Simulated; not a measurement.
# Ga2O4Cu2, r2SCAN +U: a self-consistent calculation at fixed positions

Program: an electronic-structure code (development build), plane waves with its own PAW datasets. The cell matches entry 1537363 of the Crystallography Open Database, at 1.014 times its volume per atom.

## Input

Lengths are in Å, energies in eV and positions fractional. Keys for the starting density, mixing and convergence are left out.

```yaml
crystal:
  lattice:
    - [5.99300464, 0.0, 0.0]
    - [5.22118681, 2.94198667, 0.0]
    - [10.44237361, 2.73950428, 5.20732434]
  atoms:
    - { symbol: Ga, position: [0.5, 0.5, 0.25] }
    - { symbol: Ga, position: [0.5, 0.5, 0.75] }
    - { symbol: O, position: [0.11, 0.11, 0.055] }
    - { symbol: O, position: [0.11, 0.11, 0.555] }
    - { symbol: O, position: [0.89, 0.89, 0.445] }
    - { symbol: O, position: [0.89, 0.89, 0.945] }
    - { symbol: Cu, position: [0.0, 0.0, 0.0] }
    - { symbol: Cu, position: [0.0, 0.0, 0.5] }
kpoints:
  mp_grid: { grid: [7, 7, 4], shift: [0.5, 0.5, 0.0] }
magnetization:
  spin_polarized: true
scf:
  occupations: { method: fermi_dirac, width: 0.08 }
hamiltonian:
  pseudopotentials: { kind: paw }
  xc: r2scan
  hubbard:
    projectors: all-electron-ortho-atomic
    sites: [{ species: Cu, l: d, u_eff: 4.16 }]
basis:
  ecutwfc: 500
```

## Result

- Free energy: -23117.8398 eV per cell, -2889.7300 eV per atom (its zero depends on the PAW datasets)
- Energy extrapolated to zero smearing: -23117.8398 eV per cell
- Valence electrons: 88
- k-points at the start of the run: 60
- Spin: collinear, with every site's spin moment under 0.01 μB

Electrons near each atom are the smooth valence density's integral over a sphere (radii in Å: Ga 1.40, O 0.95, Cu 1.40). The spheres may overlap, only waves up to 11 Å⁻¹ are summed, and the values aren't ionic charges.

| Atom | Electrons |
|---|---|
| Ga 1 | 12.71 |
| Ga 2 | 12.71 |
| O 3 | 5.78 |
| O 4 | 5.78 |
| O 5 | 5.78 |
| O 6 | 5.78 |
| Cu 7 | 18.77 |
| Cu 8 | 18.77 |

Long-wave Fourier components of the smooth valence density, as its integral over the cell times exp(-iG·r), in electrons:

| h k l | d, Å | Re | Im |
|---|---|---|---|
| 1 1 2 | 5.730 | 1.39 | 0.00 |
| 2 2 4 | 2.865 | 36.9 | 0.00 |
| 0 1 0 | 2.604 | 23.1 | 0.00 |
| 1 0 0 | 2.604 | 23.1 | 0.00 |
| 0 0 2 | 2.604 | 23.1 | 0.00 |
| 1 0 2 | 2.518 | 46.0 | 0.00 |
| 0 1 2 | 2.518 | 46.0 | 0.00 |
| 1 1 0 | 2.518 | 46.0 | 0.00 |
| 1 2 2 | 2.246 | 27.1 | 0.00 |
| 2 1 2 | 2.246 | 27.1 | 0.00 |
| 1 1 4 | 2.246 | 27.1 | 0.00 |
| 2 2 2 | 2.091 | -3.01 | 0.00 |
| 2 1 4 | 2.091 | -3.01 | 0.00 |
| 1 2 4 | 2.091 | -3.01 | 0.00 |

This state isn't known to be the ground state.
